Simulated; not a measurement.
# B3N6NaSr4, BLYP: a self-consistent calculation at fixed positions

Program: an electronic-structure code (development build), plane waves with its own PAW datasets. The cell is a known structure type with other elements put in, at an estimated volume, with no exact symmetry. It was generated, and needn't be a real material.

## Input

Lengths are in Å, energies in eV and positions fractional. Keys for the starting density, mixing and convergence are left out.

```yaml
crystal:
  lattice:
    - [-3.80819127, 3.71535667, 3.69520246]
    - [3.77542792, -3.71660906, 3.6636925]
    - [3.71555681, 3.62397461, -3.69645584]
  atoms:
    - { symbol: B, position: [0.000694, 0.493469, 0.500969] }
    - { symbol: B, position: [0.498344, 0.999969, 0.495543] }
    - { symbol: B, position: [0.509462, 0.500561, 0.996302] }
    - { symbol: "N", position: [0.009196, 0.326714, 0.330248] }
    - { symbol: "N", position: [0.323739, 0.997459, 0.325506] }
    - { symbol: "N", position: [0.009093, 0.680837, 0.680556] }
    - { symbol: "N", position: [0.679983, 0.004931, 0.686099] }
    - { symbol: "N", position: [0.325157, 0.318117, 0.994945] }
    - { symbol: "N", position: [0.673834, 0.675761, 0.992416] }
    - { symbol: Na, position: [0.001841, 0.999072, 0.001567] }
    - { symbol: Sr, position: [0.499111, 0.497691, 0.49974] }
    - { symbol: Sr, position: [0.508504, 0.997776, 0.000902] }
    - { symbol: Sr, position: [0.99815, 0.002753, 0.489796] }
    - { symbol: Sr, position: [0.005298, 0.50391, 0.996349] }
kpoints:
  mp_grid: { grid: [4, 4, 4], shift: [0.5, 0.5, 0.0] }
magnetization:
  spin_polarized: false
scf:
  occupations: { method: fermi_dirac }
  lower_state_search: "off"
hamiltonian:
  pseudopotentials: { kind: paw }
  xc: blyp
basis:
  ecutwfc: 420
```

## Result

- Free energy: -18513.2333 eV per cell, -1322.3738 eV per atom (its zero depends on the PAW datasets)
- Energy extrapolated to zero smearing: -18513.2333 eV per cell
- Valence electrons: 88
- k-points at the start of the run: 32
- Spin: not polarised

Electrons near each atom are the smooth valence density's integral over a sphere (radii in Å: B 1.15, N 1.02, Na 1.40, Sr 1.40). The spheres may overlap, only waves up to 11 Å⁻¹ are summed, and the values aren't ionic charges.

| Atom | Electrons |
|---|---|
| B 1 | 4.61 |
| B 2 | 4.77 |
| B 3 | 4.74 |
| N 4 | 5.20 |
| N 5 | 5.25 |
| N 6 | 5.13 |
| N 7 | 5.12 |
| N 8 | 5.12 |
| N 9 | 5.25 |
| Na 10 | 8.62 |
| Sr 11 | 8.12 |
| Sr 12 | 8.12 |
| Sr 13 | 8.12 |
| Sr 14 | 8.11 |

Long-wave Fourier components of the smooth valence density, as its integral over the cell times exp(-iG·r), in electrons:

| h k l | d, Å | Re | Im |
|---|---|---|---|
| 1 -1 0 | 5.308 | 6.76 | 0.53 |
| 1 0 -1 | 5.272 | 6.72 | 0.94 |
| 0 1 0 | 5.226 | 6.98 | -0.04 |
| 0 1 -1 | 5.197 | 7.04 | 1.55 |
| 1 0 0 | 5.195 | 6.77 | -0.31 |
| 0 0 1 | 5.177 | 6.96 | 0.26 |
| 1 -1 -1 | 3.744 | 0.59 | 0.34 |
| 1 1 -1 | 3.679 | 0.59 | 0.74 |
| 1 -1 1 | 3.669 | 0.58 | -0.59 |
| 2 -1 -1 | 3.073 | -6.02 | 0.20 |
| 1 -2 0 | 3.055 | -5.59 | 0.67 |
| 2 -1 0 | 3.036 | -5.76 | 0.35 |
| 2 0 -1 | 3.032 | -5.51 | -0.66 |
| 1 -2 1 | 3.028 | -4.93 | 0.23 |

This state isn't known to be the ground state.
